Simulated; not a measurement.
# C2OH6, a composed functional: a self-consistent calculation at fixed positions

Program: an electronic-structure code (development build), plane waves with its own PAW datasets. The system is an isolated atom, molecule or cluster in a periodic box.

## Input

Lengths are in Å, energies in eV and positions fractional. Keys for the starting density, mixing and convergence are left out.

```yaml
crystal:
  lattice:
    - [14.432774, 0.0, 0.0]
    - [0.0, 13.508008, 0.0]
    - [0.0, 0.0, 13.568274]
  atoms:
    - { symbol: C, position: [0.442444113, 0.475066897, 0.460440617] }
    - { symbol: C, position: [0.510565013, 0.522537202, 0.529513093] }
    - { symbol: O, position: [0.600621185, 0.494128431, 0.487184871] }
    - { symbol: H, position: [0.46776587, 0.401097731, 0.43305329] }
    - { symbol: H, position: [0.424660626, 0.519717546, 0.399316183] }
    - { symbol: H, position: [0.375397789, 0.456329168, 0.49876336] }
    - { symbol: H, position: [0.505407775, 0.49227374, 0.600683817] }
    - { symbol: H, position: [0.493071496, 0.598902269, 0.534212406] }
    - { symbol: H, position: [0.624602211, 0.540693177, 0.435042445] }
kpoints:
  mp_grid: { grid: [1, 1, 1], shift: [0.0, 0.0, 0.0] }
magnetization:
  spin_polarized: false
scf:
  occupations: { method: cold, width: 0.013 }
  lower_state_search: "off"
hamiltonian:
  pseudopotentials: { kind: paw }
  xc: { exchange: { slater: 0.73, rpw86: 0.27 }, correlation: lyp }
basis:
  ecutwfc: 420
```

## Result

- Free energy: -1130.7816 eV per cell, -125.6424 eV per atom (its zero depends on the PAW datasets)
- Energy extrapolated to zero smearing: -1130.7816 eV per cell
- Valence electrons: 20
- k-points at the start of the run: 1
- Spin: not polarised

Electrons near each atom are the smooth valence density's integral over a sphere (radii in Å: C 1.06, O 0.95, H 0.66). The spheres may overlap, only waves up to 11 Å⁻¹ are summed, and the values aren't ionic charges.

| Atom | Electrons |
|---|---|
| C 1 | 4.62 |
| C 2 | 4.75 |
| O 3 | 5.85 |
| H 4 | 0.81 |
| H 5 | 0.91 |
| H 6 | 0.82 |
| H 7 | 0.92 |
| H 8 | 0.90 |
| H 9 | 0.94 |

Long-wave Fourier components of the smooth valence density, as its integral over the cell times exp(-iG·r), in electrons:

| h k l | d, Å | Re | Im |
|---|---|---|---|
| 1 0 0 | 14.433 | -17.5 | 1.79 |
| 0 0 1 | 13.568 | -18.8 | -1.26 |
| 0 1 0 | 13.508 | -19.0 | -0.34 |
| 1 0 1 | 9.886 | 16.1 | -0.91 |
| 1 0 -1 | 9.886 | 16.6 | -2.78 |
| 1 1 0 | 9.862 | 16.2 | -1.60 |
| 1 -1 0 | 9.862 | 17.0 | -2.05 |
| 0 1 1 | 9.573 | 17.4 | 1.49 |
| 0 1 -1 | 9.573 | 18.4 | -0.87 |
| 1 1 1 | 7.978 | -14.5 | 0.90 |
| 1 1 -1 | 7.978 | -15.9 | 2.46 |
| 1 -1 1 | 7.978 | -16.2 | 1.10 |
| 1 -1 -1 | 7.978 | -15.8 | 3.04 |
| 2 0 0 | 7.216 | 11.2 | -2.41 |

This state isn't known to be the ground state.
